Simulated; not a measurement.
# N8Si6, r2SCAN: a self-consistent calculation at fixed positions

Program: an electronic-structure code (development build), plane waves with its own PAW datasets. The cell is a crystal's, with a point defect. It was generated, and needn't be a real material.

## Input

Lengths are in Å, energies in eV and positions fractional. Keys for the starting density, mixing and convergence are left out.

```yaml
crystal:
  lattice:
    - [3.861093, 6.629935, -0.07726]
    - [-3.766192, 6.575144, -0.065888]
    - [-0.004351, -0.03162, 2.809093]
  atoms:
    - { symbol: "N", position: [0.332863, 0.326689, 0.253092] }
    - { symbol: "N", position: [0.664297, 0.667029, 0.74643] }
    - { symbol: "N", position: [0.343838, 0.694865, 0.257102] }
    - { symbol: "N", position: [0.302497, 0.034842, 0.759735] }
    - { symbol: "N", position: [0.962349, 0.338508, 0.253014] }
    - { symbol: Si, position: [0.657424, 0.303861, 0.751644] }
    - { symbol: "N", position: [0.691817, 0.968125, 0.250804] }
    - { symbol: "N", position: [0.036416, 0.663681, 0.754062] }
    - { symbol: "N", position: [0.190785, 0.572744, 0.251856] }
    - { symbol: Si, position: [0.423913, 0.773032, 0.751152] }
    - { symbol: Si, position: [0.234108, 0.189626, 0.249235] }
    - { symbol: Si, position: [0.807548, 0.426023, 0.739719] }
    - { symbol: Si, position: [0.579301, 0.228928, 0.240642] }
    - { symbol: Si, position: [0.763681, 0.811402, 0.747502] }
kpoints:
  mp_grid: { grid: [3, 3, 6], shift: [0.5, 0.0, 0.0] }
magnetization:
  spin_polarized: false
scf:
  occupations: { method: fermi_dirac }
  lower_state_search: "off"
hamiltonian:
  pseudopotentials: { kind: paw }
  xc: r2scan
basis:
  ecutwfc: 500
```

## Result

- Free energy: -6900.6481 eV per cell, -492.9034 eV per atom (its zero depends on the PAW datasets)
- Energy extrapolated to zero smearing: -6900.5873 eV per cell
- Valence electrons: 64
- k-points at the start of the run: 28
- Spin: not polarised

Electrons near each atom are the smooth valence density's integral over a sphere (radii in Å: N 1.02, Si 1.40). The spheres may overlap, only waves up to 11 Å⁻¹ are summed, and the values aren't ionic charges.

| Atom | Electrons |
|---|---|
| N 1 | 5.43 |
| N 2 | 5.72 |
| N 3 | 5.07 |
| N 4 | 5.39 |
| N 5 | 5.31 |
| Si 6 | 5.34 |
| N 7 | 5.37 |
| N 8 | 4.79 |
| N 9 | 4.56 |
| Si 10 | 6.12 |
| Si 11 | 6.08 |
| Si 12 | 6.22 |
| Si 13 | 6.29 |
| Si 14 | 5.83 |

Long-wave Fourier components of the smooth valence density, as its integral over the cell times exp(-iG·r), in electrons:

| h k l | d, Å | Re | Im |
|---|---|---|---|
| 1 0 0 | 6.645 | -5.20 | -2.55 |
| 1 1 0 | 6.601 | -7.40 | 0.82 |
| 0 1 0 | 6.563 | -6.40 | 1.76 |
| 2 1 0 | 3.835 | -1.23 | -0.71 |
| 1 -1 0 | 3.813 | -5.04 | 2.61 |
| 1 2 0 | 3.788 | -5.17 | 0.85 |
| 2 0 0 | 3.323 | -9.28 | 0.08 |
| 2 2 0 | 3.300 | -13.0 | -0.63 |
| 0 2 0 | 3.282 | -6.13 | -2.98 |
| 0 0 1 | 2.809 | -0.12 | -4.34 |
| 1 1 -1 | 2.605 | -8.07 | 2.27 |
| 1 0 -1 | 2.600 | 5.02 | -0.50 |
| 0 1 -1 | 2.590 | 6.99 | -2.61 |
| 1 0 1 | 2.575 | -4.85 | 0.25 |

This state isn't known to be the ground state.
